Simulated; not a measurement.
# Pb2Ni2O6, r2SCAN: a self-consistent calculation at fixed positions

Program: an electronic-structure code (development build), plane waves with its own PAW datasets. The cell is a known structure type with other elements put in, at an estimated volume. It was generated, and needn't be a real material.

## Input

Lengths are in Å, energies in eV and positions fractional. Keys for the starting density, mixing and convergence are left out.

```yaml
crystal:
  lattice:
    - [3.782498, 0.0, 0.0]
    - [0.0, 3.782498, 0.0]
    - [0.0, 0.0, 9.33539]
  atoms:
    - { symbol: Pb, position: [0.0, 0.0, 0.0], spin: 0.0 }
    - { symbol: Pb, position: [0.0, 0.0, 0.5], spin: 0.0 }
    - { symbol: Ni, position: [0.5, 0.5, 0.2837], spin: 2.0 }
    - { symbol: Ni, position: [0.5, 0.5, 0.7837], spin: -2.0 }
    - { symbol: O, position: [0.5, 0.5, 0.1051], spin: 0.0 }
    - { symbol: O, position: [0.5, 0.5, 0.6051], spin: 0.0 }
    - { symbol: O, position: [0.5, 0.0, 0.34575], spin: 0.0 }
    - { symbol: O, position: [0.5, 0.0, 0.84575], spin: 0.0 }
    - { symbol: O, position: [0.0, 0.5, 0.34575], spin: 0.0 }
    - { symbol: O, position: [0.0, 0.5, 0.84575], spin: 0.0 }
kpoints:
  mp_grid: { grid: [5, 5, 2], shift: [0.5, 0.5, 0.5] }
magnetization:
  spin_polarized: true
  magnetic_field: -33.0
scf:
  occupations: { method: cold, width: 0.0948 }
hamiltonian:
  pseudopotentials: { kind: paw }
  xc: r2scan
basis:
  ecutwfc: 500
```

## Result

- Free energy: -38936.3559 eV per cell, -3893.6356 eV per atom (its zero depends on the PAW datasets)
- Energy extrapolated to zero smearing: -38936.3579 eV per cell
- Valence electrons: 100
- k-points at the start of the run: 6
- Spin: collinear
- Total spin moment of the cell: about 0.0 μB

Electrons near each atom are the smooth valence density's integral over a sphere (radii in Å: Pb 1.40, Ni 1.38, O 0.95). The spheres may overlap, only waves up to 11 Å⁻¹ are summed, and the values aren't ionic charges. The spin moments are the program's own, from other spheres that don't overlap.

| Atom | Electrons | Spin moment, μB |
|---|---|---|
| Pb 1 | 11.87 | 0.05 |
| Pb 2 | 11.87 | -0.05 |
| Ni 3 | 18.53 | 1.58 |
| Ni 4 | 18.53 | -1.59 |
| O 5 | 5.59 | 0.70 |
| O 6 | 5.59 | -0.70 |
| O 7 | 5.65 | 0.10 |
| O 8 | 5.65 | -0.11 |
| O 9 | 5.65 | 0.10 |
| O 10 | 5.65 | -0.11 |

Long-wave Fourier components of the smooth valence density, as the integral over the cell of the density times exp(-iG·r), in electrons:

| h k l | d, Å | Re | Im |
|---|---|---|---|
| 0 0 2 | 4.668 | -12.9 | 22.4 |
| 0 1 0 | 3.783 | -21.0 | 0.00 |
| 1 0 0 | 3.783 | -21.0 | 0.00 |
| 0 1 2 | 2.939 | 36.6 | -2.44 |
| 0 1 -2 | 2.939 | 36.6 | 2.44 |
| 1 0 2 | 2.939 | 36.6 | -2.44 |
| 1 0 -2 | 2.939 | 36.6 | 2.44 |
| 1 1 0 | 2.675 | 30.0 | 0.00 |
| 1 -1 0 | 2.675 | 30.0 | 0.00 |
| 0 0 4 | 2.334 | 9.46 | -30.7 |
| 1 1 2 | 2.321 | -3.25 | -11.1 |
| 1 1 -2 | 2.321 | -3.25 | 11.1 |
| 1 -1 2 | 2.321 | -3.25 | -11.1 |
| 1 -1 -2 | 2.321 | -3.25 | 11.1 |

This state isn't known to be the ground state.
